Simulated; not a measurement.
# O8K4As4, r2SCAN: a self-consistent calculation at fixed positions

Program: an electronic-structure code (development build), plane waves with its own PAW datasets. The cell is a slab in vacuum. It was generated, and needn't be a real material.

## Input

Lengths are in Å, energies in eV and positions fractional. Keys for the starting density, mixing and convergence are left out.

```yaml
crystal:
  lattice:
    - [7.098029, 0.0, 0.0]
    - [0.021932, 7.334647, 0.0]
    - [0.0, 0.0, 21.17155107]
  atoms:
    - { symbol: O, position: [0.290712, 0.066783, 0.46649528] }
    - { symbol: O, position: [0.741643, 0.934811, 0.59378592] }
    - { symbol: O, position: [0.282099, 0.441818, 0.59290376] }
    - { symbol: O, position: [0.718821, 0.534932, 0.46859434] }
    - { symbol: K, position: [0.351848, 0.424609, 0.47253319] }
    - { symbol: K, position: [0.645113, 0.603484, 0.59365187] }
    - { symbol: K, position: [0.370656, 0.095889, 0.59851784] }
    - { symbol: K, position: [0.656942, 0.915705, 0.46501992] }
    - { symbol: O, position: [0.257359, 0.759723, 0.40751204] }
    - { symbol: O, position: [0.742183, 0.247382, 0.53249974] }
    - { symbol: O, position: [0.742281, 0.233506, 0.40148216] }
    - { symbol: O, position: [0.266029, 0.74353, 0.53009244] }
    - { symbol: As, position: [0.156018, 0.864396, 0.47522064] }
    - { symbol: As, position: [0.875423, 0.116958, 0.59498676] }
    - { symbol: As, position: [0.154122, 0.623771, 0.59209223] }
    - { symbol: As, position: [0.86259, 0.349813, 0.47171685] }
kpoints:
  mp_grid: { grid: [3, 3, 1], shift: [0.0, 0.0, 0.0] }
magnetization:
  spin_polarized: false
scf:
  occupations: { method: cold, width: 0.0433 }
  lower_state_search: "off"
hamiltonian:
  pseudopotentials: { kind: paw }
  xc: r2scan
efield:
  axis: 3
  dipole_correction: true
  amplitude: -0.106
basis:
  ecutwfc: 500
```

## Result

- Free energy: -30172.7099 eV per cell, -1885.7944 eV per atom (its zero depends on the PAW datasets)
- Energy extrapolated to zero smearing: -30172.7099 eV per cell
- Valence electrons: 144
- k-points at the start of the run: 5
- Spin: not polarised

Electrons near each atom are the smooth valence density's integral over a sphere (radii in Å: O 0.95, K 1.40, As 1.40). The spheres may overlap, only waves up to 11 Å⁻¹ are summed, and the values aren't ionic charges.

| Atom | Electrons |
|---|---|
| O 1 | 5.65 |
| O 2 | 5.79 |
| O 3 | 5.84 |
| O 4 | 5.74 |
| K 5 | 7.87 |
| K 6 | 7.85 |
| K 7 | 7.83 |
| K 8 | 7.83 |
| O 9 | 5.55 |
| O 10 | 5.82 |
| O 11 | 5.45 |
| O 12 | 5.96 |
| As 13 | 15.70 |
| As 14 | 14.93 |
| As 15 | 15.33 |
| As 16 | 15.42 |

Long-wave Fourier components of the smooth valence density, as its integral over the cell times exp(-iG·r), in electrons:

| h k l | d, Å | Re | Im |
|---|---|---|---|
| 0 0 1 | 21.172 | -129 | 17.6 |
| 0 0 2 | 10.586 | 90.3 | -25.9 |
| 0 1 0 | 7.335 | 1.75 | -0.58 |
| 1 0 0 | 7.098 | 9.39 | -1.60 |
| 0 0 3 | 7.057 | -42.2 | 20.1 |
| 0 1 1 | 6.931 | -1.95 | 0.20 |
| 0 1 -1 | 6.931 | -0.46 | 0.60 |
| 1 0 1 | 6.730 | -7.56 | 4.55 |
| 1 0 -1 | 6.730 | -9.41 | -1.23 |
| 0 1 2 | 6.029 | 1.20 | 0.58 |
| 0 1 -2 | 6.029 | -1.46 | -0.66 |
| 1 0 2 | 5.895 | 4.70 | -6.32 |
| 1 0 -2 | 5.895 | 7.56 | 2.75 |
| 0 0 4 | 5.293 | 0.91 | -2.09 |

This state isn't known to be the ground state.
